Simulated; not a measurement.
# Ge2Ni2Pr, a composed functional: a self-consistent calculation at fixed positions

Program: an electronic-structure code (development build), plane waves with its own PAW datasets. The cell is strained, with displaced atoms. It was generated, and needn't be a real material.

## Input

Lengths are in Å, energies in eV and positions fractional. Keys for the starting density, mixing and convergence are left out.

```yaml
crystal:
  lattice:
    - [-0.001824, 4.220982, -0.003225]
    - [4.227411, -0.001824, -0.000284]
    - [2.113132, 2.113417, -5.026079]
  atoms:
    - { symbol: Ge, position: [0.33493, 0.355633, 0.227833] }
    - { symbol: Ge, position: [0.591864, 0.601159, 0.744978] }
    - { symbol: Ni, position: [0.202465, 0.736995, 0.472187] }
    - { symbol: Ni, position: [0.756689, 0.235621, 0.514283] }
    - { symbol: Pr, position: [0.038145, 0.937721, 0.011725] }
kpoints:
  mp_grid: { grid: [5, 5, 4], shift: [0.5, 0.0, 0.5] }
magnetization:
  spin_polarized: false
scf:
  occupations: { method: fermi_dirac, width: 0.0431 }
  lower_state_search: standard
hamiltonian:
  pseudopotentials: { kind: paw }
  xc: { exchange: r2scan, correlation: pbe }
basis:
  ecutwfc: 500
```

## Result

- Free energy: -27242.7942 eV per cell, -5448.5588 eV per atom (its zero depends on the PAW datasets)
- Energy extrapolated to zero smearing: -27242.7596 eV per cell
- Valence electrons: 77
- k-points at the start of the run: 50
- Spin: not polarised

Electrons near each atom are the smooth valence density's integral over a sphere (radii in Å: Ge 1.40, Ni 1.38, Pr 1.40). The spheres may overlap, only waves up to 11 Å⁻¹ are summed, and the values aren't ionic charges.

| Atom | Electrons |
|---|---|
| Ge 1 | 13.27 |
| Ge 2 | 13.24 |
| Ni 3 | 17.73 |
| Ni 4 | 17.66 |
| Pr 5 | 10.37 |

Long-wave Fourier components of the smooth valence density, as its integral over the cell times exp(-iG·r), in electrons:

| h k l | d, Å | Re | Im |
|---|---|---|---|
| 0 0 1 | 5.024 | -21.5 | -1.95 |
| 0 1 1 | 3.897 | -4.80 | -0.68 |
| 0 1 0 | 3.896 | -8.57 | 0.78 |
| 1 0 1 | 3.894 | -17.7 | -9.14 |
| 1 0 0 | 3.889 | -2.44 | -4.68 |
| 1 -1 0 | 2.988 | -3.25 | -2.58 |
| 1 1 1 | 2.986 | -2.40 | 2.23 |
| 1 0 2 | 2.626 | 24.6 | 4.83 |
| 0 1 2 | 2.626 | 8.69 | 3.40 |
| 0 1 -1 | 2.625 | 12.2 | 2.46 |
| 1 0 -1 | 2.622 | 15.5 | 0.92 |
| 1 -1 1 | 2.569 | 28.6 | -0.43 |
| 1 1 2 | 2.568 | 27.8 | 7.77 |
| 1 -1 -1 | 2.567 | 29.0 | -2.25 |

This state isn't known to be the ground state.
